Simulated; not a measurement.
# F6HgSn, PBE: a self-consistent calculation at fixed positions

Program: an electronic-structure code (development build), plane waves with its own PAW datasets. The cell is a known structure type with other elements put in, then strained and with its atoms displaced. It was generated, and needn't be a real material.

## Input

Lengths are in Å, energies in eV and positions fractional. Keys for the starting density, mixing and convergence are left out.

```yaml
crystal:
  lattice:
    - [5.422889, -0.002796, -0.008175]
    - [-2.713866, 4.68235, -0.037049]
    - [-0.005728, -3.163296, 4.856643]
  atoms:
    - { symbol: F, position: [0.40967, 0.250927, 0.25027] }
    - { symbol: F, position: [0.02047, 0.436368, 0.234075] }
    - { symbol: F, position: [0.823994, 0.823935, 0.257346] }
    - { symbol: F, position: [0.594163, 0.748377, 0.72902] }
    - { symbol: F, position: [0.953014, 0.563033, 0.738171] }
    - { symbol: F, position: [0.176283, 0.160969, 0.734998] }
    - { symbol: Hg, position: [0.479433, 0.999234, 0.491571] }
    - { symbol: Sn, position: [0.021667, 0.010141, 0.008887] }
kpoints:
  mp_grid: { grid: [4, 5, 4], shift: [0.0, 0.5, 0.5] }
magnetization:
  spin_polarized: false
scf:
  occupations: { method: fermi_dirac, width: 0.0355 }
  lower_state_search: "off"
hamiltonian:
  pseudopotentials: { kind: paw }
  xc: pbe
basis:
  ecutwfc: 420
```

## Result

- Free energy: -24686.5012 eV per cell, -3085.8127 eV per atom (its zero depends on the PAW datasets)
- Energy extrapolated to zero smearing: -24686.5012 eV per cell
- Valence electrons: 76
- k-points at the start of the run: 40
- Spin: not polarised

Electrons near each atom are the smooth valence density's integral over a sphere (radii in Å: F 0.96, Hg 1.40, Sn 1.40). The spheres may overlap, only waves up to 11 Å⁻¹ are summed, and the values aren't ionic charges.

| Atom | Electrons |
|---|---|
| F 1 | 6.72 |
| F 2 | 6.66 |
| F 3 | 6.63 |
| F 4 | 6.63 |
| F 5 | 6.69 |
| F 6 | 6.64 |
| Hg 7 | 18.12 |
| Sn 8 | 12.58 |

Long-wave Fourier components of the smooth valence density, as its integral over the cell times exp(-iG·r), in electrons:

| h k l | d, Å | Re | Im |
|---|---|---|---|
| 0 0 1 | 4.829 | -7.14 | -1.45 |
| 0 1 -1 | 4.477 | 0.48 | -0.80 |
| 1 -1 0 | 4.458 | 4.02 | -4.19 |
| 1 0 0 | 4.447 | 2.02 | -2.20 |
| 1 0 -1 | 3.958 | 23.0 | 0.10 |
| 1 -1 1 | 3.951 | 19.9 | 2.01 |
| 0 1 0 | 3.900 | 18.8 | -0.22 |
| 0 1 -2 | 2.889 | 24.4 | -2.39 |
| 1 -1 -1 | 2.859 | 20.6 | 0.19 |
| 1 0 1 | 2.851 | 21.1 | 0.28 |
| 2 -1 0 | 2.711 | 6.10 | 0.24 |
| 1 -2 1 | 2.706 | 6.23 | 0.94 |
| 1 1 -1 | 2.703 | 4.14 | 0.30 |
| 1 0 -2 | 2.478 | -8.88 | -0.41 |

This state isn't known to be the ground state.
